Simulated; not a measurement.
# U2Se2P2, r2SCAN: a self-consistent calculation at fixed positions

Program: an electronic-structure code (development build), plane waves with its own PAW datasets. The cell is a known structure type with other elements put in, at an estimated volume. It was generated, and needn't be a real material.

## Input

Lengths are in Å, energies in eV and positions fractional. Keys for the starting density, mixing and convergence are left out.

```yaml
crystal:
  lattice:
    - [0.0, 3.922543, 0.0]
    - [3.922543, 0.0, 0.0]
    - [1.961272, 1.961272, -8.463449]
  atoms:
    - { symbol: U, position: [0.1344, 0.1344, 0.7312] }
    - { symbol: U, position: [0.8656, 0.8656, 0.2688] }
    - { symbol: Se, position: [0.3135, 0.3135, 0.373] }
    - { symbol: Se, position: [0.6865, 0.6865, 0.627] }
    - { symbol: P, position: [0.5, 0.0, 0.0] }
    - { symbol: P, position: [0.0, 0.5, 0.0] }
kpoints:
  mp_grid: { grid: [5, 5, 2], shift: [0.0, 0.0, 0.5] }
magnetization:
  spin_polarized: false
scf:
  occupations: { method: gaussian, width: 0.0578 }
  lower_state_search: standard
hamiltonian:
  pseudopotentials: { kind: paw }
  xc: r2scan
basis:
  ecutwfc: 500
```

## Result

- Free energy: -40678.2073 eV per cell, -6779.7012 eV per atom (its zero depends on the PAW datasets)
- Energy extrapolated to zero smearing: -40678.1939 eV per cell
- Valence electrons: 70
- k-points at the start of the run: 15
- Spin: not polarised

Electrons near each atom are the smooth valence density's integral over a sphere (radii in Å: U 1.40, Se 1.40, P 1.39). The spheres may overlap, only waves up to 11 Å⁻¹ are summed, and the values aren't ionic charges.

| Atom | Electrons |
|---|---|
| U 1 | 10.81 |
| U 2 | 10.81 |
| Se 3 | 15.25 |
| Se 4 | 15.25 |
| P 5 | 4.41 |
| P 6 | 4.41 |

Long-wave Fourier components of the smooth valence density, as the integral over the cell of the density times exp(-iG·r), in electrons:

| h k l | d, Å | Re | Im |
|---|---|---|---|
| 0 0 1 | 8.463 | -15.2 | 0.00 |
| 0 0 2 | 4.232 | -11.1 | 0.00 |
| 0 1 0 | 3.821 | 0.33 | 0.00 |
| 0 1 1 | 3.821 | 0.33 | 0.00 |
| 1 0 0 | 3.821 | 0.33 | 0.00 |
| 1 0 1 | 3.821 | 0.33 | 0.00 |
| 0 1 2 | 3.221 | 11.3 | 0.00 |
| 1 0 2 | 3.221 | 11.3 | 0.00 |
| 0 1 -1 | 3.221 | 11.3 | 0.00 |
| 1 0 -1 | 3.221 | 11.3 | 0.00 |
| 0 0 3 | 2.821 | 21.6 | 0.00 |
| 1 1 1 | 2.774 | 27.1 | 0.00 |
| 1 -1 0 | 2.774 | 27.1 | 0.00 |
| 1 1 0 | 2.636 | -17.4 | 0.00 |

This state isn't known to be the ground state.
